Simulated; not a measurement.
# NH2, a composed functional: a self-consistent calculation at fixed positions

Program: an electronic-structure code (development build), plane waves with its own PAW datasets. The system is an isolated atom, molecule or cluster in a periodic box.

## Input

Lengths are in Å, energies in eV and positions fractional. Keys for the starting density, mixing and convergence are left out.

```yaml
crystal:
  lattice:
    - [10.561176, 0.0, 0.0]
    - [0.0, 10.716075, 0.0]
    - [0.0, 0.0, 10.287477]
  atoms:
    - { symbol: "N", position: [0.53865598, 0.516500418, 0.459260228], spin: 1.0 }
    - { symbol: H, position: [0.53484438, 0.540666917, 0.554663855] }
    - { symbol: H, position: [0.46134402, 0.459333083, 0.445336145] }
kpoints:
  mp_grid: { grid: [1, 1, 1], shift: [0.0, 0.0, 0.0] }
magnetization:
  spin_polarized: true
scf:
  occupations: { method: methfessel_paxton, width: 0.0519 }
hamiltonian:
  pseudopotentials: { kind: paw }
  xc:
    exchange: { pbe: { weight: 1.0, kappa: 0.881, mu: 0.1485 } }
    correlation: { pbe: { weight: 1.0, beta: 0.0566 } }
basis:
  ecutwfc: 420
```

## Result

- Free energy: -409.5837 eV per cell, -136.5279 eV per atom (its zero depends on the PAW datasets)
- Energy extrapolated to zero smearing: -409.5837 eV per cell
- Valence electrons: 7
- k-points at the start of the run: 1
- Spin: collinear
- Total spin moment of the cell: about 1.0 μB

Electrons near each atom are the smooth valence density's integral over a sphere (radii in Å: N 1.02, H 0.66). The spheres may overlap, only waves up to 11 Å⁻¹ are summed, and the values aren't ionic charges. The spin moments are the program's own, from other spheres that don't overlap.

| Atom | Electrons | Spin moment, μB |
|---|---|---|
| N 1 | 4.95 | 0.24 |
| H 2 | 0.97 | -0.01 |
| H 3 | 0.94 | -0.01 |

Long-wave Fourier components of the smooth valence density, as its integral over the cell times exp(-iG·r), in electrons:

| h k l | d, Å | Re | Im |
|---|---|---|---|
| 0 1 0 | 10.716 | -6.67 | 0.55 |
| 1 0 0 | 10.561 | -6.52 | 1.27 |
| 0 0 1 | 10.287 | -6.45 | -1.35 |
| 1 1 0 | 7.522 | 6.00 | -1.72 |
| 1 -1 0 | 7.522 | 6.44 | -0.70 |
| 0 1 1 | 7.421 | 6.18 | 0.78 |
| 0 1 -1 | 7.421 | 6.12 | -1.80 |
| 1 0 1 | 7.369 | 6.26 | 0.08 |
| 1 0 -1 | 7.369 | 5.78 | -2.41 |
| 1 1 1 | 6.072 | -5.79 | 0.43 |
| 1 1 -1 | 6.072 | -5.29 | 2.74 |
| 1 -1 1 | 6.072 | -6.15 | -0.59 |
| 1 -1 -1 | 6.072 | -5.75 | 1.87 |
| 0 2 0 | 5.358 | 5.79 | -0.98 |

This state isn't known to be the ground state.
